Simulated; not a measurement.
# Os4Si4La2, a composed functional: a self-consistent calculation at fixed positions

Program: an electronic-structure code (development build), plane waves with its own PAW datasets. The cell matches entry 1538243 of the Crystallography Open Database, at 0.997 times its volume per atom.

## Input

Lengths are in Å, energies in eV and positions fractional. Keys for the starting density, mixing and convergence are left out.

```yaml
crystal:
  lattice:
    - [-2.09751801, 2.09751801, 5.02510274]
    - [2.09751801, -2.09751801, 5.02510274]
    - [4.19503602, 4.19503602, -10.05020547]
  atoms:
    - { symbol: Os, position: [0.75, 0.25, 0.25] }
    - { symbol: Os, position: [0.75, 0.25, 0.75] }
    - { symbol: Os, position: [0.25, 0.75, 0.25] }
    - { symbol: Os, position: [0.25, 0.75, 0.75] }
    - { symbol: Si, position: [0.375, 0.375, 0.0] }
    - { symbol: Si, position: [0.375, 0.375, 0.5] }
    - { symbol: Si, position: [0.625, 0.625, 0.0] }
    - { symbol: Si, position: [0.625, 0.625, 0.5] }
    - { symbol: La, position: [0.0, 0.0, 0.0] }
    - { symbol: La, position: [0.0, 0.0, 0.5] }
kpoints:
  mp_grid: { grid: [5, 5, 3], shift: [0.5, 0.5, 0.5] }
magnetization:
  spin_polarized: true
scf:
  occupations: { method: methfessel_paxton, width: 0.2261 }
hamiltonian:
  pseudopotentials: { kind: paw }
  xc: { exchange: slater, correlation: none }
basis:
  ecutwfc: 420
```

## Result

- Free energy: -57788.1854 eV per cell, -5778.8185 eV per atom (its zero depends on the PAW datasets)
- Energy extrapolated to zero smearing: -57788.1849 eV per cell
- Valence electrons: 102
- k-points at the start of the run: 24
- Spin: collinear, with every site's spin moment under 0.01 μB

Electrons near each atom are the smooth valence density's integral over a sphere (radii in Å: Os 1.40, Si 1.40, La 1.40). The spheres may overlap, only waves up to 11 Å⁻¹ are summed, and the values aren't ionic charges.

| Atom | Electrons |
|---|---|
| Os 1 | 15.01 |
| Os 2 | 15.01 |
| Os 3 | 15.01 |
| Os 4 | 15.01 |
| Si 5 | 3.93 |
| Si 6 | 3.93 |
| Si 7 | 3.93 |
| Si 8 | 3.93 |
| La 9 | 8.26 |
| La 10 | 8.26 |

Long-wave Fourier components of the smooth valence density, as its integral over the cell times exp(-iG·r), in electrons:

| h k l | d, Å | Re | Im |
|---|---|---|---|
| 1 1 -2 | 5.025 | -37.1 | 0.00 |
| 0 1 0 | 3.871 | 6.28 | 0.00 |
| 1 0 0 | 3.871 | 6.28 | 0.00 |
| 0 1 -2 | 3.871 | 6.28 | 0.00 |
| 1 0 -2 | 3.871 | 6.28 | 0.00 |
| 0 0 2 | 2.966 | -23.9 | 0.00 |
| 1 -1 0 | 2.966 | -23.9 | 0.00 |
| 1 2 -4 | 2.618 | 8.01 | 0.00 |
| 1 2 -2 | 2.618 | 8.01 | 0.00 |
| 2 1 -4 | 2.618 | 8.01 | 0.00 |
| 2 1 -2 | 2.618 | 8.01 | 0.00 |
| 1 1 0 | 2.554 | 35.6 | 0.00 |
| 0 2 -2 | 2.554 | 35.6 | 0.00 |
| 2 0 -2 | 2.554 | 35.6 | 0.00 |

This state isn't known to be the ground state.
